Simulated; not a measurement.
# B2N4Li6, a composed functional: a self-consistent calculation at fixed positions

Program: an electronic-structure code (development build), plane waves with its own PAW datasets. The cell is strained, with displaced atoms. It was generated, and needn't be a real material.

## Input

Lengths are in Å, energies in eV and positions fractional. Keys for the starting density, mixing and convergence are left out.

```yaml
crystal:
  lattice:
    - [4.778357, 0.008988, 0.012214]
    - [0.008988, 4.839934, 0.012235]
    - [0.013833, 0.013857, 5.365317]
  atoms:
    - { symbol: B, position: [0.017595, 0.993659, 0.005065] }
    - { symbol: B, position: [0.499458, 0.472058, 0.489156] }
    - { symbol: "N", position: [0.310758, 0.288193, 0.520631] }
    - { symbol: "N", position: [0.194228, 0.794825, 0.0] }
    - { symbol: "N", position: [0.71201, 0.703956, 0.513843] }
    - { symbol: "N", position: [0.796314, 0.208321, 0.006988] }
    - { symbol: Li, position: [0.982967, 0.493708, 0.228086] }
    - { symbol: Li, position: [0.993451, 0.508275, 0.752843] }
    - { symbol: Li, position: [0.500892, 0.021334, 0.25444] }
    - { symbol: Li, position: [0.499427, 0.987418, 0.767054] }
    - { symbol: Li, position: [0.005151, 0.018061, 0.497971] }
    - { symbol: Li, position: [0.512167, 0.490114, 0.989405] }
kpoints:
  mp_grid: { grid: [4, 4, 4], shift: [0.5, 0.0, 0.5] }
magnetization:
  spin_polarized: false
scf:
  occupations: { method: fermi_dirac }
  lower_state_search: "off"
hamiltonian:
  pseudopotentials: { kind: paw }
  xc: { exchange: rpbe, correlation: pbe }
basis:
  ecutwfc: 420
```

## Result

- Free energy: -3097.3726 eV per cell, -258.1144 eV per atom (its zero depends on the PAW datasets)
- Energy extrapolated to zero smearing: -3097.3726 eV per cell
- Valence electrons: 44
- k-points at the start of the run: 32
- Spin: not polarised

Electrons near each atom are the smooth valence density's integral over a sphere (radii in Å: B 1.15, N 1.02, Li 1.40). The spheres may overlap, only waves up to 11 Å⁻¹ are summed, and the values aren't ionic charges.

| Atom | Electrons |
|---|---|
| B 1 | 4.23 |
| B 2 | 4.11 |
| N 3 | 5.18 |
| N 4 | 5.18 |
| N 5 | 4.89 |
| N 6 | 4.98 |
| Li 7 | 3.10 |
| Li 8 | 3.13 |
| Li 9 | 3.05 |
| Li 10 | 3.11 |
| Li 11 | 3.00 |
| Li 12 | 3.05 |

Long-wave Fourier components of the smooth valence density, as its integral over the cell times exp(-iG·r), in electrons:

| h k l | d, Å | Re | Im |
|---|---|---|---|
| 0 0 1 | 5.365 | 0.58 | 0.72 |
| 0 1 0 | 4.840 | 0.05 | -0.85 |
| 1 0 0 | 4.778 | 0.07 | 0.58 |
| 0 1 1 | 3.603 | 2.62 | 0.08 |
| 0 1 -1 | 3.585 | 3.86 | 0.89 |
| 1 0 1 | 3.577 | 4.73 | -0.42 |
| 1 0 -1 | 3.559 | 3.79 | 0.39 |
| 1 1 0 | 3.407 | 0.10 | 0.15 |
| 1 -1 0 | 3.394 | 0.05 | -2.06 |
| 1 1 1 | 2.885 | 12.4 | -1.11 |
| 1 -1 1 | 2.868 | -13.1 | 0.85 |
| 1 -1 -1 | 2.868 | -12.8 | -0.81 |
| 1 1 -1 | 2.866 | 12.2 | 0.53 |
| 0 0 2 | 2.683 | 11.1 | -1.22 |

This state isn't known to be the ground state.
